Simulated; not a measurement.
# WB2, a composed functional: a self-consistent calculation at fixed positions

Program: an electronic-structure code (development build), plane waves with its own PAW datasets. The cell is strained, with displaced atoms. It was generated, and needn't be a real material.

## Input

Lengths are in Å, energies in eV and positions fractional. Keys for the starting density, mixing and convergence are left out.

```yaml
crystal:
  lattice:
    - [3.043808, -0.013984, -0.028378]
    - [-1.534015, 2.642218, 0.018058]
    - [-0.02866, 0.004512, 3.035355]
  atoms:
    - { symbol: W, position: [0.95404, 0.949442, 0.05131], spin: 0.7 }
    - { symbol: B, position: [0.2929, 0.606054, 0.511095], spin: 0.0 }
    - { symbol: B, position: [0.625783, 0.350724, 0.517194], spin: 0.0 }
  symmetry: { detect: false, time_reversal: true }
kpoints:
  mp_grid: { grid: [4, 4, 4], shift: [0, 0, 0] }
magnetization:
  spin_polarized: true
scf:
  occupations: { method: fermi_dirac, width: 0.0155 }
hamiltonian:
  pseudopotentials: { kind: paw }
  xc:
    exchange: pbe
    correlation: pbe
    exx: { coeff: 0.13, omega: 0.103 }
basis:
  ecutwfc: 420
```

## Result

The hybrid ran on the mesh above. Its free energy and density were then corrected to a 7×7×6 mesh, by adding the change that a PBE run showed between the two meshes.

- Free energy: -10696.6155 eV per cell, -3565.5385 eV per atom (its zero depends on the PAW datasets)
- Valence electrons: 20
- k-points at the start of the run: 36
- Spin: collinear
- Total spin moment of the cell: about 0.2 μB

Electrons near each atom are the smooth valence density's integral over a sphere (radii in Å: W 1.40, B 1.15). The spheres may overlap, only waves up to 11 Å⁻¹ are summed, and the values aren't ionic charges. The spin moments are the program's own, from other spheres that don't overlap.

| Atom | Electrons | Spin moment, μB |
|---|---|---|
| W 1 | 13.20 | 0.05 |
| B 2 | 3.82 | 0.01 |
| B 3 | 3.85 | 0.01 |

Long-wave Fourier components of the smooth valence density, as its integral over the cell times exp(-iG·r), in electrons:

| h k l | d, Å | Re | Im |
|---|---|---|---|
| 0 0 1 | 3.035 | 4.19 | -2.16 |
| 1 -1 0 | 2.646 | 5.71 | -0.28 |
| 0 1 0 | 2.635 | 4.30 | 1.77 |
| 1 0 0 | 2.625 | 4.83 | 1.49 |
| 1 -1 -1 | 2.012 | 3.97 | 1.19 |
| 1 0 -1 | 2.000 | 3.75 | 2.43 |
| 0 1 1 | 1.993 | 4.70 | 0.02 |
| 0 1 -1 | 1.987 | 3.85 | 2.46 |
| 1 -1 1 | 1.977 | 3.78 | -1.28 |
| 1 0 1 | 1.971 | 4.27 | -0.04 |
| 1 -2 0 | 1.528 | 1.89 | -0.61 |
| 2 -1 0 | 1.522 | 1.88 | 0.52 |
| 0 0 2 | 1.518 | 1.67 | -1.07 |
| 1 1 0 | 1.516 | 1.69 | 1.10 |

This state isn't known to be the ground state.
